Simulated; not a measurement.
# Ta2O9SrBa3, a composed functional: a self-consistent calculation at fixed positions

Program: an electronic-structure code (development build), plane waves with its own PAW datasets. The cell is strained, with displaced atoms. It was generated, and needn't be a real material.

## Input

Lengths are in Å, energies in eV and positions fractional. Keys for the starting density, mixing and convergence are left out.

```yaml
crystal:
  lattice:
    - [3.082537, 5.372159, -0.065925]
    - [-2.816584, 5.218612, -0.134271]
    - [0.085806, -0.14511, 7.413824]
  atoms:
    - { symbol: Ta, position: [0.32891, 0.347495, 0.167601] }
    - { symbol: Ta, position: [0.657245, 0.668647, 0.831506] }
    - { symbol: O, position: [0.166395, 0.671108, 0.331668] }
    - { symbol: O, position: [0.150491, 0.184745, 0.326588] }
    - { symbol: O, position: [0.657927, 0.174481, 0.342322] }
    - { symbol: O, position: [0.831298, 0.333822, 0.65967] }
    - { symbol: O, position: [0.320829, 0.825521, 0.658258] }
    - { symbol: O, position: [0.841817, 0.816218, 0.666732] }
    - { symbol: Sr, position: [0.000552, 0.007776, 0.496944] }
    - { symbol: Ba, position: [0.999438, 0.013832, 0.002508] }
    - { symbol: O, position: [0.509229, 0.492258, 0.001529] }
    - { symbol: O, position: [0.001207, 0.498017, 0.997124] }
    - { symbol: O, position: [0.48947, 0.998101, 0.002054] }
    - { symbol: Ba, position: [0.344182, 0.331896, 0.668012] }
    - { symbol: Ba, position: [0.68061, 0.665647, 0.326864] }
kpoints:
  mp_grid: { grid: [4, 4, 3], shift: [0.5, 0.5, 0.0] }
magnetization:
  spin_polarized: false
scf:
  occupations: { method: fermi_dirac }
  lower_state_search: "off"
hamiltonian:
  pseudopotentials: { kind: paw }
  xc: { exchange: slater, correlation: lyp }
basis:
  ecutwfc: 420
```

## Result

- Free energy: -44654.1316 eV per cell, -2976.9421 eV per atom (its zero depends on the PAW datasets)
- Energy extrapolated to zero smearing: -44654.1315 eV per cell
- Valence electrons: 120
- k-points at the start of the run: 24
- Spin: not polarised

Electrons near each atom are the smooth valence density's integral over a sphere (radii in Å: Ta 1.40, O 0.95, Sr 1.40, Ba 1.40). The spheres may overlap, only waves up to 11 Å⁻¹ are summed, and the values aren't ionic charges.

| Atom | Electrons |
|---|---|
| Ta 1 | 11.24 |
| Ta 2 | 11.16 |
| O 3 | 5.66 |
| O 4 | 5.58 |
| O 5 | 5.59 |
| O 6 | 5.66 |
| O 7 | 5.59 |
| O 8 | 5.55 |
| Sr 9 | 9.10 |
| Ba 10 | 7.32 |
| O 11 | 5.60 |
| O 12 | 5.60 |
| O 13 | 5.65 |
| Ba 14 | 7.32 |
| Ba 15 | 7.32 |

Long-wave Fourier components of the smooth valence density, as its integral over the cell times exp(-iG·r), in electrons:

| h k l | d, Å | Re | Im |
|---|---|---|---|
| 0 0 1 | 7.408 | 2.07 | -0.67 |
| 1 1 0 | 5.287 | -1.04 | -0.70 |
| 1 0 0 | 5.264 | -1.51 | -0.17 |
| 0 1 0 | 5.037 | -4.27 | -0.68 |
| 1 1 -1 | 4.386 | -23.3 | -1.50 |
| 1 0 1 | 4.296 | -23.2 | -1.71 |
| 1 0 -1 | 4.286 | 1.55 | 0.42 |
| 0 1 -1 | 4.245 | 2.60 | -0.38 |
| 1 1 1 | 4.226 | 1.56 | -0.46 |
| 0 1 1 | 4.090 | -22.9 | 0.29 |
| 0 0 2 | 3.704 | -1.91 | -0.66 |
| 2 1 0 | 3.096 | 15.1 | -1.82 |
| 1 1 -2 | 3.091 | -0.46 | -0.37 |
| 0 1 -2 | 3.042 | 14.8 | -1.83 |

This state isn't known to be the ground state.
